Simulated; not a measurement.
# InZn, a composed functional with spin-orbit coupling: a self-consistent calculation at fixed positions

Program: an electronic-structure code (development build), plane waves with its own PAW datasets. The cell is a known structure type with other elements put in, then strained and with its atoms displaced. It was generated, and needn't be a real material.

## Input

Lengths are in Å, energies in eV and positions fractional. Keys for the starting density, mixing and convergence are left out.

```yaml
crystal:
  lattice:
    - [-0.007421, 2.953754, 2.995928]
    - [2.970119, 0.008292, 2.980215]
    - [2.982825, 2.950748, -0.004414]
  atoms:
    - { symbol: In, position: [0.002235, 0.978141, 0.016473] }
    - { symbol: Zn, position: [0.246155, 0.281396, 0.241048] }
kpoints:
  mp_grid: { grid: [3, 3, 3], shift: [0, 0, 0] }
magnetization:
  noncollinear: true
  spin_orbit: true
scf:
  occupations: { method: gaussian, width: 0.1954 }
hamiltonian:
  pseudopotentials: { kind: paw_fr }
  xc: { exchange: pbe, correlation: pbe, exx: { coeff: 0.225 } }
basis:
  ecutwfc: 420
```

## Result

The hybrid ran on the mesh above. Its free energy and density were then corrected to a 5×5×5 mesh, by adding the change that a PBE run showed between the two meshes.

- Free energy: -8916.5062 eV per cell, -4458.2531 eV per atom (its zero depends on the PAW datasets)
- Valence electrons: 25
- k-points at the start of the run: 14
- Spin: spinor wavefunctions, with every site's spin moment under 0.01 μB

Electrons near each atom are the smooth valence density's integral over a sphere (radii in Å: In 1.40, Zn 1.40). The spheres may overlap, only waves up to 11 Å⁻¹ are summed, and the values aren't ionic charges.

| Atom | Electrons |
|---|---|
| In 1 | 11.58 |
| Zn 2 | 11.40 |

Long-wave Fourier components of the smooth valence density, as its integral over the cell times exp(-iG·r), in electrons:

| h k l | d, Å | Re | Im |
|---|---|---|---|
| 1 0 0 | 3.442 | 8.60 | -9.14 |
| 0 0 1 | 3.438 | 8.84 | -9.87 |
| 1 1 1 | 3.431 | 9.42 | 9.11 |
| 0 1 0 | 3.418 | 6.46 | -7.65 |
| 1 1 0 | 2.990 | -0.83 | 2.39 |
| 0 1 1 | 2.980 | -0.83 | 1.44 |
| 1 0 1 | 2.948 | -0.95 | -1.55 |
| 1 0 -1 | 2.118 | 11.8 | 0.24 |
| 1 2 1 | 2.104 | 11.3 | -1.26 |
| 2 1 1 | 2.103 | 11.8 | -0.59 |
| 1 1 2 | 2.098 | 11.7 | -0.83 |
| 0 1 -1 | 2.095 | 11.3 | -0.46 |
| 1 -1 0 | 2.094 | 11.5 | 0.70 |
| 2 1 0 | 1.805 | 4.89 | 6.23 |

This state isn't known to be the ground state.
